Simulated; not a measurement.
# GeI4, r2SCAN: a self-consistent calculation at fixed positions

Program: an electronic-structure code (development build), plane waves with its own PAW datasets. The cell is a known structure type with other elements put in, at an estimated volume. It was generated, and needn't be a real material.

## Input

Lengths are in Å, energies in eV and positions fractional. Keys for the starting density, mixing and convergence are left out.

```yaml
crystal:
  lattice:
    - [6.051126, 0.0, 0.0]
    - [0.0, 6.051126, 0.0]
    - [0.0, 0.0, 6.051126]
  atoms:
    - { symbol: Ge, position: [0.0, 0.0, 0.0] }
    - { symbol: I, position: [0.25, 0.25, 0.25] }
    - { symbol: I, position: [0.75, 0.75, 0.25] }
    - { symbol: I, position: [0.25, 0.75, 0.75] }
    - { symbol: I, position: [0.75, 0.25, 0.75] }
kpoints:
  mp_grid: { grid: [3, 3, 3], shift: [0.5, 0.5, 0.5] }
magnetization:
  spin_polarized: false
scf:
  occupations: { method: gaussian, width: 0.0124 }
  lower_state_search: "off"
hamiltonian:
  pseudopotentials: { kind: paw }
  xc: r2scan
basis:
  ecutwfc: 500
```

## Result

- Free energy: -34416.1994 eV per cell, -6883.2399 eV per atom (its zero depends on the PAW datasets)
- Energy extrapolated to zero smearing: -34416.1994 eV per cell
- Valence electrons: 82
- k-points at the start of the run: 4
- Spin: not polarised

Electrons near each atom are the smooth valence density's integral over a sphere (radii in Å: Ge 1.40, I 1.40). The spheres may overlap, only waves up to 11 Å⁻¹ are summed, and the values aren't ionic charges.

| Atom | Electrons |
|---|---|
| Ge 1 | 12.71 |
| I 2 | 15.05 |
| I 3 | 15.05 |
| I 4 | 15.05 |
| I 5 | 15.05 |

Long-wave Fourier components of the smooth valence density, as the integral over the cell of the density times exp(-iG·r), in electrons:

| h k l | d, Å | Re | Im |
|---|---|---|---|
| 0 0 1 | 6.051 | 12.4 | 0.00 |
| 0 1 0 | 6.051 | 12.4 | 0.00 |
| 1 0 0 | 6.051 | 12.4 | 0.00 |
| 0 1 1 | 4.279 | 10.9 | 0.00 |
| 0 1 -1 | 4.279 | 10.9 | 0.00 |
| 1 0 1 | 4.279 | 10.9 | 0.00 |
| 1 0 -1 | 4.279 | 10.9 | 0.00 |
| 1 1 0 | 4.279 | 10.9 | 0.00 |
| 1 -1 0 | 4.279 | 10.9 | 0.00 |
| 1 1 1 | 3.494 | 10.4 | 45.5 |
| 1 1 -1 | 3.494 | 10.4 | -45.5 |
| 1 -1 1 | 3.494 | 10.4 | -45.5 |
| 1 -1 -1 | 3.494 | 10.4 | 45.5 |
| 0 0 2 | 3.026 | -31.0 | 0.00 |

This state isn't known to be the ground state.
